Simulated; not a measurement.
# Mg4Sn4Sr4, r2SCAN: a self-consistent calculation at fixed positions

Program: an electronic-structure code (development build), plane waves with its own PAW datasets. The cell is strained, with displaced atoms. It was generated, and needn't be a real material.

## Input

Lengths are in Å, energies in eV and positions fractional. Keys for the starting density, mixing and convergence are left out.

```yaml
crystal:
  lattice:
    - [8.216582, 0.004886, -0.202149]
    - [0.002939, 4.98668, 0.007871]
    - [-0.216236, 0.013998, 8.70456]
  atoms:
    - { symbol: Mg, position: [0.668433, 0.253301, 0.066686] }
    - { symbol: Mg, position: [0.837557, 0.756678, 0.556632] }
    - { symbol: Mg, position: [0.155702, 0.240587, 0.464141] }
    - { symbol: Mg, position: [0.349191, 0.705618, 0.925405] }
    - { symbol: Sn, position: [0.277267, 0.30461, 0.113243] }
    - { symbol: Sn, position: [0.215027, 0.718974, 0.589796] }
    - { symbol: Sn, position: [0.763532, 0.235174, 0.38022] }
    - { symbol: Sn, position: [0.705616, 0.749919, 0.879013] }
    - { symbol: Sr, position: [0.503277, 0.236763, 0.703496] }
    - { symbol: Sr, position: [0.020765, 0.721119, 0.200983] }
    - { symbol: Sr, position: [0.035506, 0.272091, 0.821772] }
    - { symbol: Sr, position: [0.498802, 0.752583, 0.302126] }
kpoints:
  mp_grid: { grid: [3, 4, 2], shift: [0.0, 0.0, 0.5] }
magnetization:
  spin_polarized: false
scf:
  occupations: { method: fermi_dirac, width: 0.0141 }
  lower_state_search: "off"
hamiltonian:
  pseudopotentials: { kind: paw }
  xc: r2scan
basis:
  ecutwfc: 500
```

## Result

- Free energy: -46087.2788 eV per cell, -3840.6066 eV per atom (its zero depends on the PAW datasets)
- Energy extrapolated to zero smearing: -46087.2788 eV per cell
- Valence electrons: 136
- k-points at the start of the run: 12
- Spin: not polarised

Electrons near each atom are the smooth valence density's integral over a sphere (radii in Å: Mg 1.40, Sn 1.40, Sr 1.40). The spheres may overlap, only waves up to 11 Å⁻¹ are summed, and the values aren't ionic charges.

| Atom | Electrons |
|---|---|
| Mg 1 | 8.86 |
| Mg 2 | 8.83 |
| Mg 3 | 8.91 |
| Mg 4 | 8.92 |
| Sn 5 | 12.42 |
| Sn 6 | 12.42 |
| Sn 7 | 12.37 |
| Sn 8 | 12.34 |
| Sr 9 | 8.03 |
| Sr 10 | 8.02 |
| Sr 11 | 8.03 |
| Sr 12 | 8.03 |

Long-wave Fourier components of the smooth valence density, as the integral over the cell of the density times exp(-iG·r), in electrons:

| h k l | d, Å | Re | Im |
|---|---|---|---|
| 0 0 1 | 8.697 | -1.06 | -0.27 |
| 1 0 0 | 8.209 | -2.09 | -2.19 |
| 1 0 -1 | 6.122 | -15.6 | 1.11 |
| 1 0 1 | 5.828 | -13.0 | -0.74 |
| 0 1 0 | 4.987 | -8.25 | 0.14 |
| 0 0 2 | 4.348 | 11.3 | 1.58 |
| 0 1 1 | 4.332 | -19.8 | -1.89 |
| 0 1 -1 | 4.320 | 8.58 | -2.59 |
| 1 1 0 | 4.264 | -0.57 | 7.78 |
| 1 -1 0 | 4.260 | -0.59 | 9.11 |
| 2 0 0 | 4.104 | -27.4 | -8.67 |
| 1 0 -2 | 3.924 | 24.0 | -0.10 |
| 1 -1 -1 | 3.869 | 7.45 | -0.29 |
| 1 1 -1 | 3.864 | -6.85 | 4.54 |

This state isn't known to be the ground state.
